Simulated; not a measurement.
# Ta6B8, r2SCAN: a self-consistent calculation at fixed positions

Program: an electronic-structure code (development build), plane waves with its own PAW datasets. The cell is a slab in vacuum. It was generated, and needn't be a real material.

## Input

Lengths are in Å, energies in eV and positions fractional. Keys for the starting density, mixing and convergence are left out.

```yaml
crystal:
  lattice:
    - [8.11934, 0.0, 0.0]
    - [-0.401403, 2.929395, 0.0]
    - [0.0, 0.0, 18.71813]
  atoms:
    - { symbol: Ta, position: [0.439219, 0.257414, 0.126378] }
    - { symbol: Ta, position: [0.559012, 0.368012, 0.300859] }
    - { symbol: Ta, position: [0.654476, 0.810081, 0.015009] }
    - { symbol: Ta, position: [0.765369, 0.927203, 0.187529] }
    - { symbol: Ta, position: [0.103305, 0.565233, 0.155928] }
    - { symbol: Ta, position: [0.226325, 0.70746, 0.329907] }
    - { symbol: B, position: [0.938322, 0.987637, 0.077776] }
    - { symbol: B, position: [0.056294, 0.091294, 0.252638] }
    - { symbol: B, position: [0.151774, 0.09014, 0.062026] }
    - { symbol: B, position: [0.271791, 0.207827, 0.233517] }
    - { symbol: B, position: [0.81587, 0.428439, 0.090072] }
    - { symbol: B, position: [0.939085, 0.502922, 0.266207] }
    - { symbol: B, position: [0.280684, 0.637206, 0.048706] }
    - { symbol: B, position: [0.399223, 0.73487, 0.222066] }
kpoints:
  mp_grid: { grid: [3, 6, 1], shift: [0.0, 0.5, 0.0] }
magnetization:
  spin_polarized: false
scf:
  occupations: { method: fermi_dirac }
  lower_state_search: "off"
hamiltonian:
  pseudopotentials: { kind: paw }
  xc: r2scan
basis:
  ecutwfc: 500
```

## Result

- Free energy: -60913.9110 eV per cell, -4350.9936 eV per atom (its zero depends on the PAW datasets)
- Energy extrapolated to zero smearing: -60913.7690 eV per cell
- Valence electrons: 102
- k-points at the start of the run: 9
- Spin: not polarised

Electrons near each atom are the smooth valence density's integral over a sphere (radii in Å: Ta 1.40, B 1.15). The spheres may overlap, only waves up to 11 Å⁻¹ are summed, and the values aren't ionic charges.

| Atom | Electrons |
|---|---|
| Ta 1 | 11.30 |
| Ta 2 | 11.02 |
| Ta 3 | 11.00 |
| Ta 4 | 11.21 |
| Ta 5 | 11.55 |
| Ta 6 | 11.16 |
| B 7 | 3.20 |
| B 8 | 3.40 |
| B 9 | 3.16 |
| B 10 | 3.42 |
| B 11 | 3.16 |
| B 12 | 2.96 |
| B 13 | 2.83 |
| B 14 | 3.22 |

Long-wave Fourier components of the smooth valence density, as the integral over the cell of the density times exp(-iG·r), in electrons:

| h k l | d, Å | Re | Im |
|---|---|---|---|
| 0 0 1 | 18.718 | 34.5 | -72.6 |
| 0 0 2 | 9.359 | -21.4 | -25.9 |
| 1 0 0 | 8.044 | -8.96 | -3.07 |
| 1 0 1 | 7.391 | -9.60 | 12.5 |
| 1 0 -1 | 7.391 | 4.80 | 5.12 |
| 0 0 3 | 6.239 | 2.85 | -1.41 |
| 1 0 2 | 6.101 | 2.26 | 3.65 |
| 1 0 -2 | 6.101 | -7.38 | 12.4 |
| 1 0 3 | 4.930 | -14.8 | -0.30 |
| 1 0 -3 | 4.930 | -7.27 | -0.41 |
| 0 0 4 | 4.679 | -2.17 | -11.7 |
| 1 0 4 | 4.045 | -10.0 | 22.3 |
| 1 0 -4 | 4.045 | 3.03 | 4.62 |
| 2 0 0 | 4.022 | -5.54 | -12.6 |

This state isn't known to be the ground state.
